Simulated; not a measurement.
# SeSi2Os2, RPBE: a self-consistent calculation at fixed positions

Program: an electronic-structure code (development build), plane waves with its own PAW datasets. The cell is a known structure type with other elements put in, then strained and with its atoms displaced. It was generated, and needn't be a real material.

## Input

Lengths are in Å, energies in eV and positions fractional. Keys for the starting density, mixing and convergence are left out.

```yaml
crystal:
  lattice:
    - [0.005055, 4.312724, 0.00117]
    - [4.225603, 0.005055, 0.023322]
    - [2.088055, 2.157522, -4.961896]
  atoms:
    - { symbol: Se, position: [0.01144, 0.975744, 0.033826] }
    - { symbol: Si, position: [0.387414, 0.372953, 0.259988] }
    - { symbol: Si, position: [0.616414, 0.601635, 0.753711] }
    - { symbol: Os, position: [0.72267, 0.305374, 0.499503] }
    - { symbol: Os, position: [0.258186, 0.775004, 0.488427] }
kpoints:
  mp_grid: { grid: [5, 5, 4], shift: [0.5, 0.0, 0.5] }
magnetization:
  spin_polarized: false
scf:
  occupations: { method: cold, width: 0.0341 }
  lower_state_search: "off"
hamiltonian:
  pseudopotentials: { kind: paw }
  xc: rpbe
basis:
  ecutwfc: 420
```

## Result

- Free energy: -29546.1402 eV per cell, -5909.2280 eV per atom (its zero depends on the PAW datasets)
- Energy extrapolated to zero smearing: -29546.1406 eV per cell
- Valence electrons: 56
- k-points at the start of the run: 50
- Spin: not polarised

Electrons near each atom are the smooth valence density's integral over a sphere (radii in Å: Se 1.40, Si 1.40, Os 1.40). The spheres may overlap, only waves up to 11 Å⁻¹ are summed, and the values aren't ionic charges.

| Atom | Electrons |
|---|---|
| Se 1 | 14.64 |
| Si 2 | 3.88 |
| Si 3 | 3.81 |
| Os 4 | 14.97 |
| Os 5 | 14.85 |

Long-wave Fourier components of the smooth valence density, as its integral over the cell times exp(-iG·r), in electrons:

| h k l | d, Å | Re | Im |
|---|---|---|---|
| 0 0 1 | 4.974 | -12.4 | -3.83 |
| 1 0 0 | 3.958 | 7.02 | -1.01 |
| 1 0 1 | 3.956 | 11.3 | -3.17 |
| 0 1 0 | 3.905 | 7.37 | 2.18 |
| 0 1 1 | 3.874 | 12.9 | -1.46 |
| 1 1 1 | 3.022 | -5.23 | 1.49 |
| 1 -1 0 | 3.015 | -4.29 | -8.21 |
| 1 0 -1 | 2.629 | 13.1 | 1.40 |
| 1 0 2 | 2.628 | 9.11 | -4.90 |
| 0 1 -1 | 2.623 | 11.1 | 3.43 |
| 0 1 2 | 2.595 | 7.90 | -2.12 |
| 1 1 0 | 2.592 | 24.9 | -2.17 |
| 1 -1 1 | 2.587 | 22.8 | 1.15 |
| 1 1 2 | 2.573 | 23.8 | -5.05 |

This state isn't known to be the ground state.
